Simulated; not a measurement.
# Ga8Eu2, PBE: a self-consistent calculation at fixed positions

Program: an electronic-structure code (development build), plane waves with its own PAW datasets. The cell is a crystal's, with a point defect. It was generated, and needn't be a real material.

## Input

Lengths are in Å, energies in eV and positions fractional. Keys for the starting density, mixing and convergence are left out.

```yaml
crystal:
  lattice:
    - [0.073521, 4.247634, -0.023959]
    - [4.121934, 0.073621, 0.110403]
    - [1.772626, 2.231276, -12.663498]
  atoms:
    - { symbol: Ga, position: [0.069079, 0.57355, 0.810782] }
    - { symbol: Ga, position: [0.914061, 0.412436, 0.184857] }
    - { symbol: Eu, position: [0.34179, 0.843266, 0.298273] }
    - { symbol: Eu, position: [0.658403, 0.156767, 0.702087] }
    - { symbol: Ga, position: [0.427865, 0.421205, 0.097262] }
    - { symbol: Ga, position: [0.560054, 0.531871, 0.901249] }
    - { symbol: Ga, position: [0.205177, 0.694346, 0.613287] }
    - { symbol: Ga, position: [0.799652, 0.308482, 0.373281] }
    - { symbol: Ga, position: [0.257043, 0.256773, 0.501134] }
    - { symbol: Ga, position: [0.746436, 0.752499, 0.494779] }
kpoints:
  mp_grid: { grid: [4, 5, 2], shift: [0.0, 0.5, 0.0] }
magnetization:
  spin_polarized: false
scf:
  occupations: { method: fermi_dirac }
  lower_state_search: "off"
hamiltonian:
  pseudopotentials: { kind: paw }
  xc: pbe
basis:
  ecutwfc: 420
```

## Result

- Free energy: -47786.2371 eV per cell, -4778.6237 eV per atom (its zero depends on the PAW datasets)
- Energy extrapolated to zero smearing: -47785.3641 eV per cell
- Valence electrons: 138
- k-points at the start of the run: 22
- Spin: not polarised

Electrons near each atom are the smooth valence density's integral over a sphere (radii in Å: Ga 1.40, Eu 1.40). The spheres may overlap, only waves up to 11 Å⁻¹ are summed, and the values aren't ionic charges.

| Atom | Electrons |
|---|---|
| Ga 1 | 12.21 |
| Ga 2 | 12.23 |
| Eu 3 | 14.77 |
| Eu 4 | 14.77 |
| Ga 5 | 12.10 |
| Ga 6 | 12.10 |
| Ga 7 | 12.36 |
| Ga 8 | 12.34 |
| Ga 9 | 12.19 |
| Ga 10 | 12.19 |

Long-wave Fourier components of the smooth valence density, as its integral over the cell times exp(-iG·r), in electrons:

| h k l | d, Å | Re | Im |
|---|---|---|---|
| 0 0 1 | 12.693 | -23.0 | -0.87 |
| 0 0 2 | 6.346 | -7.65 | 0.41 |
| 0 0 3 | 4.231 | -13.7 | -0.06 |
| 1 0 1 | 4.196 | -9.43 | 0.50 |
| 1 0 0 | 4.179 | -8.31 | 0.18 |
| 0 1 0 | 4.097 | -32.1 | -3.63 |
| 0 1 1 | 4.029 | -28.4 | -4.30 |
| 1 0 2 | 3.814 | -19.0 | -2.56 |
| 0 1 -1 | 3.780 | -13.2 | -2.52 |
| 1 0 -1 | 3.776 | -7.47 | 0.61 |
| 0 1 2 | 3.627 | -10.6 | -0.13 |
| 0 1 -2 | 3.283 | 1.23 | 2.02 |
| 1 0 3 | 3.277 | -0.41 | 0.09 |
| 1 0 -2 | 3.237 | 1.26 | -2.27 |

This state isn't known to be the ground state.
